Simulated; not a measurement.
# Li2O8I2EuTa2, PBE: a self-consistent calculation at fixed positions

Program: an electronic-structure code (development build), plane waves with its own PAW datasets. The cell is a stack of two films. It was generated, and needn't be a real material.

## Input

Lengths are in Å, energies in eV and positions fractional. Keys for the starting density, mixing and convergence are left out.

```yaml
crystal:
  lattice:
    - [3.86835, 0.001019, 7.6e-05]
    - [0.002178, 8.273454, -0.002971]
    - [0.000165, -0.003015, 8.389011]
  atoms:
    - { symbol: Li, position: [0.664903, 0.173844, 0.359344] }
    - { symbol: Li, position: [0.197106, 0.919756, 0.117977] }
    - { symbol: O, position: [0.148091, 0.049474, 0.351754] }
    - { symbol: O, position: [0.654196, 0.043388, 0.118033] }
    - { symbol: I, position: [0.669671, 0.713903, 0.358362] }
    - { symbol: I, position: [0.157255, 0.381269, 0.121747] }
    - { symbol: O, position: [0.95832, 0.795202, 0.630489] }
    - { symbol: O, position: [0.961994, 0.356335, 0.628667] }
    - { symbol: O, position: [0.970185, 0.066687, 0.860129] }
    - { symbol: O, position: [0.983393, 0.582111, 0.868342] }
    - { symbol: Eu, position: [0.468762, 0.57686, 0.632847] }
    - { symbol: O, position: [0.469198, 0.797872, 0.867281] }
    - { symbol: O, position: [0.463341, 0.344856, 0.860878] }
    - { symbol: Ta, position: [0.995044, 0.835447, 0.863089] }
    - { symbol: Ta, position: [0.973865, 0.306994, 0.854707] }
kpoints:
  mp_grid: { grid: [5, 2, 2], shift: [0.5, 0.5, 0.5] }
magnetization:
  spin_polarized: false
scf:
  occupations: { method: fermi_dirac }
  lower_state_search: "off"
hamiltonian:
  pseudopotentials: { kind: paw }
  xc: pbe
basis:
  ecutwfc: 420
```

## Result

- Free energy: -48600.4583 eV per cell, -3240.0306 eV per atom (its zero depends on the PAW datasets)
- Energy extrapolated to zero smearing: -48599.9260 eV per cell
- Valence electrons: 131
- k-points at the start of the run: 10
- Spin: not polarised

Electrons near each atom are the smooth valence density's integral over a sphere (radii in Å: Li 1.40, O 0.95, I 1.40, Eu 1.40, Ta 1.40). The spheres may overlap, only waves up to 11 Å⁻¹ are summed, and the values aren't ionic charges.

| Atom | Electrons |
|---|---|
| Li 1 | 2.53 |
| Li 2 | 2.88 |
| O 3 | 5.30 |
| O 4 | 5.34 |
| I 5 | 15.11 |
| I 6 | 15.23 |
| O 7 | 5.58 |
| O 8 | 5.62 |
| O 9 | 5.75 |
| O 10 | 5.63 |
| Eu 11 | 14.67 |
| O 12 | 5.80 |
| O 13 | 5.81 |
| Ta 14 | 11.83 |
| Ta 15 | 11.85 |

Long-wave Fourier components of the smooth valence density, as its integral over the cell times exp(-iG·r), in electrons:

| h k l | d, Å | Re | Im |
|---|---|---|---|
| 0 0 1 | 8.389 | 14.1 | 19.7 |
| 0 1 0 | 8.274 | -15.2 | 8.68 |
| 0 1 -1 | 5.893 | 10.4 | -7.33 |
| 0 1 1 | 5.888 | 1.41 | -28.8 |
| 0 0 2 | 4.194 | -11.6 | 14.5 |
| 0 2 0 | 4.137 | -10.9 | 11.7 |
| 1 0 0 | 3.868 | 15.4 | 1.60 |
| 0 1 -2 | 3.742 | 11.6 | -18.2 |
| 0 1 2 | 3.740 | -11.1 | 15.4 |
| 0 2 -1 | 3.711 | 10.7 | 27.4 |
| 0 2 1 | 3.709 | -4.82 | 17.1 |
| 1 0 1 | 3.513 | 15.4 | 0.39 |
| 1 0 -1 | 3.513 | 15.4 | -20.6 |
| 1 1 0 | 3.505 | -5.04 | -7.77 |

This state isn't known to be the ground state.
